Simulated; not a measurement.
# SrCoO2, r2SCANh: a self-consistent calculation at fixed positions

Program: an electronic-structure code (development build), plane waves with its own PAW datasets. The cell is a known structure type with other elements put in, then strained and with its atoms displaced. It was generated, and needn't be a real material.

## Input

Lengths are in Å, energies in eV and positions fractional. Keys for the starting density, mixing and convergence are left out.

```yaml
crystal:
  lattice:
    - [4.04442, -0.11604, 0.049005]
    - [-0.11604, 4.160011, 0.019654]
    - [0.042666, 0.017112, 3.468354]
  atoms:
    - { symbol: Sr, position: [0.507854, 0.497869, 0.503294] }
    - { symbol: Co, position: [0.00559, 0.007757, 0.999728], spin: 3.0 }
    - { symbol: O, position: [0.502905, 0.99928, 0.994673] }
    - { symbol: O, position: [0.001017, 0.506504, 0.009013] }
kpoints:
  mp_grid: { grid: [5, 4, 5], shift: [0, 0, 0] }
magnetization:
  spin_polarized: true
scf:
  occupations: { method: fermi_dirac }
hamiltonian:
  pseudopotentials: { kind: paw }
  xc: r2scanh
basis:
  ecutwfc: 500
```

## Result

- Free energy: -9825.3465 eV per cell, -2456.3366 eV per atom (its zero depends on the PAW datasets)
- Energy extrapolated to zero smearing: -9825.3455 eV per cell
- Valence electrons: 39
- k-points at the start of the run: 51
- Spin: collinear
- Total spin moment of the cell: about 3.0 μB

Electrons near each atom are the smooth valence density's integral over a sphere (radii in Å: Sr 1.40, Co 1.39, O 0.95). The spheres may overlap, only waves up to 11 Å⁻¹ are summed, and the values aren't ionic charges. The spin moments are the program's own, from other spheres that don't overlap.

| Atom | Electrons | Spin moment, μB |
|---|---|---|
| Sr 1 | 8.04 | -0.01 |
| Co 2 | 16.36 | 2.56 |
| O 3 | 5.69 | 0.16 |
| O 4 | 5.68 | 0.15 |

Long-wave Fourier components of the smooth valence density, as its integral over the cell times exp(-iG·r), in electrons:

| h k l | d, Å | Re | Im |
|---|---|---|---|
| 0 1 0 | 4.155 | 7.68 | -0.53 |
| 1 0 0 | 4.039 | 7.72 | -0.12 |
| 0 0 1 | 3.467 | 17.7 | 0.02 |
| 1 -1 0 | 2.982 | 7.88 | -0.18 |
| 1 1 0 | 2.817 | 7.49 | -0.90 |
| 0 1 1 | 2.676 | 15.7 | -0.01 |
| 1 0 1 | 2.664 | 15.6 | -0.99 |
| 0 1 -1 | 2.648 | 15.5 | -0.64 |
| 1 0 -1 | 2.599 | 15.3 | -0.11 |
| 1 -1 1 | 2.273 | 0.38 | 0.46 |
| 1 -1 -1 | 2.249 | 0.47 | 0.13 |
| 1 1 1 | 2.213 | 0.55 | -0.40 |
| 1 1 -1 | 2.161 | 0.71 | -0.71 |
| 0 2 0 | 2.077 | 18.8 | -1.14 |

This state isn't known to be the ground state. A hybrid can settle in a wrong state on a partly filled d or f shell, so these values are doubtful.
